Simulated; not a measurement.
# C2Cl2O4Pb2, a composed functional: a self-consistent calculation at fixed positions

Program: an electronic-structure code (development build), plane waves with its own PAW datasets. The cell is strained, with displaced atoms. It was generated, and needn't be a real material.

## Input

Lengths are in Å, energies in eV and positions fractional. Keys for the starting density, mixing and convergence are left out.

```yaml
crystal:
  lattice:
    - [2.914445, 2.848479, -0.007633]
    - [2.903879, -2.837788, 0.012233]
    - [0.834091, 0.033291, -9.261744]
  atoms:
    - { symbol: C, position: [0.646562, 0.393516, 0.495712] }
    - { symbol: C, position: [0.386263, 0.638436, 0.489025] }
    - { symbol: Cl, position: [0.269119, 0.267745, 0.878814] }
    - { symbol: Cl, position: [0.721211, 0.724586, 0.116933] }
    - { symbol: O, position: [0.789913, 0.336909, 0.604519] }
    - { symbol: O, position: [0.659907, 0.210189, 0.39234] }
    - { symbol: O, position: [0.214157, 0.660404, 0.396966] }
    - { symbol: O, position: [0.306938, 0.81669, 0.600895] }
    - { symbol: Pb, position: [0.771541, 0.76477, 0.774956] }
    - { symbol: Pb, position: [0.232056, 0.229861, 0.228464] }
kpoints:
  mp_grid: { grid: [3, 3, 1], shift: [0, 0, 0] }
magnetization:
  spin_polarized: false
scf:
  occupations: { method: fermi_dirac }
hamiltonian:
  pseudopotentials: { kind: paw }
  xc:
    exchange: pbe
    correlation: pbe
    exx: { coeff: 0.312, omega: 0.269 }
basis:
  ecutwfc: 420
```

## Result

The hybrid ran on the mesh above. Its free energy and density were then corrected to a 5×5×2 mesh, by adding the change that a PBE run showed between the two meshes.

- Free energy: -28753.5305 eV per cell, -2875.3531 eV per atom (its zero depends on the PAW datasets)
- Valence electrons: 74
- k-points at the start of the run: 5
- Spin: not polarised

Electrons near each atom are the smooth valence density's integral over a sphere (radii in Å: C 1.06, Cl 1.28, O 0.95, Pb 1.40). The spheres may overlap, only waves up to 11 Å⁻¹ are summed, and the values aren't ionic charges.

| Atom | Electrons |
|---|---|
| C 1 | 6.02 |
| C 2 | 6.09 |
| Cl 3 | 6.25 |
| Cl 4 | 6.24 |
| O 5 | 6.08 |
| O 6 | 6.04 |
| O 7 | 6.22 |
| O 8 | 5.92 |
| Pb 9 | 11.75 |
| Pb 10 | 11.77 |

Long-wave Fourier components of the smooth valence density, as its integral over the cell times exp(-iG·r), in electrons:

| h k l | d, Å | Re | Im |
|---|---|---|---|
| 0 0 1 | 9.262 | -12.5 | -0.37 |
| 0 0 2 | 4.631 | -7.40 | 1.03 |
| 1 0 0 | 4.065 | -4.96 | -0.22 |
| 0 1 0 | 4.053 | -5.11 | 0.10 |
| 1 0 1 | 3.818 | -7.59 | 1.68 |
| 0 1 1 | 3.793 | -7.48 | 0.44 |
| 0 1 -1 | 3.637 | 16.3 | -0.50 |
| 1 0 -1 | 3.633 | 16.1 | -0.82 |
| 1 0 2 | 3.162 | -1.62 | -0.88 |
| 0 1 2 | 3.140 | -1.65 | 0.03 |
| 0 0 3 | 3.087 | -8.34 | -0.35 |
| 0 1 -2 | 2.967 | -8.29 | 1.76 |
| 1 0 -2 | 2.958 | -8.39 | 1.03 |
| 1 1 0 | 2.898 | -4.09 | -1.16 |

This state isn't known to be the ground state.
